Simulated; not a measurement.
# Sn4I2Be4, r2SCAN: a self-consistent calculation at fixed positions

Program: an electronic-structure code (development build), plane waves with its own PAW datasets. The cell is a known structure type with other elements put in, then strained and with its atoms displaced. It was generated, and needn't be a real material.

## Input

Lengths are in Å, energies in eV and positions fractional. Keys for the starting density, mixing and convergence are left out.

```yaml
crystal:
  lattice:
    - [4.497754, 0.018391, 0.003927]
    - [0.018391, 4.455052, 0.014184]
    - [0.00969, 0.035002, 11.005031]
  atoms:
    - { symbol: Sn, position: [0.257843, 0.220343, 0.368304] }
    - { symbol: Sn, position: [0.73098, 0.773265, 0.643159] }
    - { symbol: I, position: [0.254491, 0.224396, 0.744813] }
    - { symbol: I, position: [0.721663, 0.700479, 0.249213] }
    - { symbol: Be, position: [0.21978, 0.221564, 0.113786] }
    - { symbol: Be, position: [0.744362, 0.772082, 0.895919] }
    - { symbol: Sn, position: [0.753176, 0.248304, 0.988699] }
    - { symbol: Sn, position: [0.273993, 0.730572, 0.994396] }
    - { symbol: Be, position: [0.742917, 0.25047, 0.486738] }
    - { symbol: Be, position: [0.260586, 0.764032, 0.521681] }
kpoints:
  mp_grid: { grid: [4, 4, 2], shift: [0.5, 0.0, 0.0] }
magnetization:
  spin_polarized: false
scf:
  occupations: { method: fermi_dirac, width: 0.1258 }
  lower_state_search: "off"
hamiltonian:
  pseudopotentials: { kind: paw }
  xc: r2scan
basis:
  ecutwfc: 500
```

## Result

- Free energy: -39577.3721 eV per cell, -3957.7372 eV per atom (its zero depends on the PAW datasets)
- Energy extrapolated to zero smearing: -39577.2307 eV per cell
- Valence electrons: 98
- k-points at the start of the run: 16
- Spin: not polarised

Electrons near each atom are the smooth valence density's integral over a sphere (radii in Å: Sn 1.40, I 1.40, Be 1.31). The spheres may overlap, only waves up to 11 Å⁻¹ are summed, and the values aren't ionic charges.

| Atom | Electrons |
|---|---|
| Sn 1 | 12.20 |
| Sn 2 | 12.21 |
| I 3 | 15.07 |
| I 4 | 15.04 |
| Be 5 | 1.63 |
| Be 6 | 1.91 |
| Sn 7 | 12.34 |
| Sn 8 | 12.33 |
| Be 9 | 1.44 |
| Be 10 | 1.46 |

Long-wave Fourier components of the smooth valence density, as its integral over the cell times exp(-iG·r), in electrons:

| h k l | d, Å | Re | Im |
|---|---|---|---|
| 0 0 1 | 11.005 | 8.07 | 2.03 |
| 0 0 2 | 5.502 | -5.90 | 1.51 |
| 1 0 0 | 4.498 | -5.82 | -0.08 |
| 0 1 0 | 4.455 | 0.88 | -0.40 |
| 1 0 1 | 4.166 | 8.23 | 2.33 |
| 1 0 -1 | 4.161 | -8.20 | 0.15 |
| 0 1 1 | 4.138 | 4.82 | 6.58 |
| 0 1 -1 | 4.120 | -11.3 | -4.57 |
| 0 0 3 | 3.668 | 33.4 | 1.55 |
| 1 0 2 | 3.485 | 16.1 | -0.60 |
| 1 0 -2 | 3.479 | -13.4 | -1.40 |
| 0 1 2 | 3.473 | 17.0 | -0.62 |
| 0 1 -2 | 3.452 | -16.2 | -1.06 |
| 1 1 0 | 3.178 | -20.0 | -7.89 |

This state isn't known to be the ground state.
